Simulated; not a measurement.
# Tm2B4Cu2, PBE: a self-consistent calculation at fixed positions

Program: an electronic-structure code (development build), plane waves with its own PAW datasets. The cell is a known structure type with other elements put in, then strained and with its atoms displaced. It was generated, and needn't be a real material.

## Input

Lengths are in Å, energies in eV and positions fractional. Keys for the starting density, mixing and convergence are left out.

```yaml
crystal:
  lattice:
    - [3.288644, 0.0418, -0.029296]
    - [0.0418, 3.243432, 0.012095]
    - [-0.074328, 0.030686, 8.024449]
  atoms:
    - { symbol: Tm, position: [0.265714, 0.255474, 0.239067] }
    - { symbol: Tm, position: [0.740859, 0.749234, 0.764023] }
    - { symbol: B, position: [0.731919, 0.289661, 0.005502] }
    - { symbol: B, position: [0.235853, 0.770595, 0.011369] }
    - { symbol: B, position: [0.743795, 0.749359, 0.33947] }
    - { symbol: B, position: [0.262994, 0.24306, 0.669163] }
    - { symbol: Cu, position: [0.753557, 0.25458, 0.493507] }
    - { symbol: Cu, position: [0.248571, 0.765259, 0.497948] }
kpoints:
  mp_grid: { grid: [6, 6, 3], shift: [0.0, 0.0, 0.5] }
magnetization:
  spin_polarized: false
scf:
  occupations: { method: fermi_dirac }
  lower_state_search: "off"
hamiltonian:
  pseudopotentials: { kind: paw }
  xc: pbe
basis:
  ecutwfc: 420
```

## Result

- Free energy: -39689.6435 eV per cell, -4961.2054 eV per atom (its zero depends on the PAW datasets)
- Energy extrapolated to zero smearing: -39689.4008 eV per cell
- Valence electrons: 96
- k-points at the start of the run: 56
- Spin: not polarised

Electrons near each atom are the smooth valence density's integral over a sphere (radii in Å: Tm 1.40, B 1.15, Cu 1.40). The spheres may overlap, only waves up to 11 Å⁻¹ are summed, and the values aren't ionic charges.

| Atom | Electrons |
|---|---|
| Tm 1 | 21.59 |
| Tm 2 | 21.48 |
| B 3 | 2.51 |
| B 4 | 2.51 |
| B 5 | 3.11 |
| B 6 | 3.02 |
| Cu 7 | 19.82 |
| Cu 8 | 19.81 |

Long-wave Fourier components of the smooth valence density, as its integral over the cell times exp(-iG·r), in electrons:

| h k l | d, Å | Re | Im |
|---|---|---|---|
| 0 0 1 | 8.023 | -30.4 | -1.23 |
| 0 0 2 | 4.012 | -1.91 | 2.13 |
| 1 0 0 | 3.287 | -2.38 | 0.04 |
| 0 1 0 | 3.243 | 0.24 | -0.02 |
| 1 0 -1 | 3.062 | 28.2 | -0.34 |
| 1 0 1 | 3.023 | -29.2 | 0.82 |
| 0 1 1 | 3.015 | -30.6 | 0.83 |
| 0 1 -1 | 2.998 | 28.1 | -0.22 |
| 0 0 3 | 2.674 | -29.6 | -2.58 |
| 1 0 -2 | 2.566 | 9.73 | -0.02 |
| 0 1 2 | 2.532 | -3.99 | 0.15 |
| 1 0 2 | 2.520 | -4.27 | 0.21 |
| 0 1 -2 | 2.512 | 6.53 | 0.19 |
| 1 1 0 | 2.339 | -1.21 | -0.96 |

This state isn't known to be the ground state.
